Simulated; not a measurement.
# NiNHo, r2SCAN with spin-orbit coupling: a self-consistent calculation at fixed positions

Program: an electronic-structure code (development build), plane waves with its own PAW datasets. The cell is a known structure type with other elements put in, then strained and with its atoms displaced. It was generated, and needn't be a real material.

## Input

Lengths are in Å, energies in eV and positions fractional. Keys for the starting density, mixing and convergence are left out.

```yaml
crystal:
  lattice:
    - [-0.062282, 2.830624, 2.918712]
    - [2.883657, -0.031518, 2.887948]
    - [2.953867, 2.870069, -0.101728]
  atoms:
    - { symbol: Ni, position: [0.998979, 0.017401, 0.023389], spin: 2, spin_axis: [-0.19396, 0.79192, -0.579] }
    - { symbol: "N", position: [0.268, 0.225599, 0.25958] }
    - { symbol: Ho, position: [0.736725, 0.751134, 0.763009], spin: 4, spin_axis: [-0.19396, 0.79192, -0.579] }
kpoints:
  mp_grid: { grid: [5, 5, 5], shift: [0.5, 0.5, 0.5] }
magnetization:
  noncollinear: true
  spin_orbit: true
scf:
  occupations: { method: fermi_dirac }
hamiltonian:
  pseudopotentials: { kind: paw_fr }
  xc: r2scan
basis:
  ecutwfc: 500
```

## Result

- Free energy: -17538.6577 eV per cell, -5846.2192 eV per atom (its zero depends on the PAW datasets)
- Energy extrapolated to zero smearing: -17538.6515 eV per cell
- Valence electrons: 44
- k-points at the start of the run: 125
- Spin: spinor wavefunctions
- Total spin moment of the cell: about (-0.8, 3.1, -2.3) μB

Electrons near each atom are the smooth valence density's integral over a sphere (radii in Å: Ni 1.38, N 1.02, Ho 1.40). The spheres may overlap, only waves up to 11 Å⁻¹ are summed, and the values aren't ionic charges. The spin moments are the program's own, under a smooth weight round each atom that overlaps its neighbours', so an atom can show some of a neighbour's spin and they needn't add up to the total.

| Atom | Electrons | Spin moment (x, y, z), μB |
|---|---|---|
| Ni 1 | 17.75 | -0.01, 0.06, -0.04 |
| N 2 | 4.46 | 0.01, -0.02, 0.02 |
| Ho 3 | 18.94 | -0.73, 3.00, -2.19 |

Long-wave Fourier components of the smooth valence density, as its integral over the cell times exp(-iG·r), in electrons:

| h k l | d, Å | Re | Im |
|---|---|---|---|
| 0 0 1 | 3.454 | 15.4 | 8.71 |
| 1 0 0 | 3.392 | 12.8 | 10.8 |
| 0 1 0 | 3.349 | 15.0 | 9.16 |
| 1 1 1 | 3.300 | 13.9 | -14.2 |
| 1 1 0 | 2.951 | -3.09 | -2.55 |
| 0 1 1 | 2.948 | -3.44 | -2.58 |
| 1 0 1 | 2.865 | -2.96 | -1.31 |
| 1 0 -1 | 2.134 | 23.0 | 3.23 |
| 0 1 -1 | 2.081 | 22.6 | 1.55 |
| 1 1 2 | 2.057 | 21.6 | -5.19 |
| 1 -1 0 | 2.053 | 22.2 | 1.60 |
| 1 2 1 | 2.040 | 21.5 | -3.66 |
| 2 1 1 | 2.031 | 21.8 | -2.12 |
| 1 1 -1 | 1.810 | 8.49 | 6.90 |

This state isn't known to be the ground state. An open f shell has many self-consistent states, and a run often ends in a higher one.
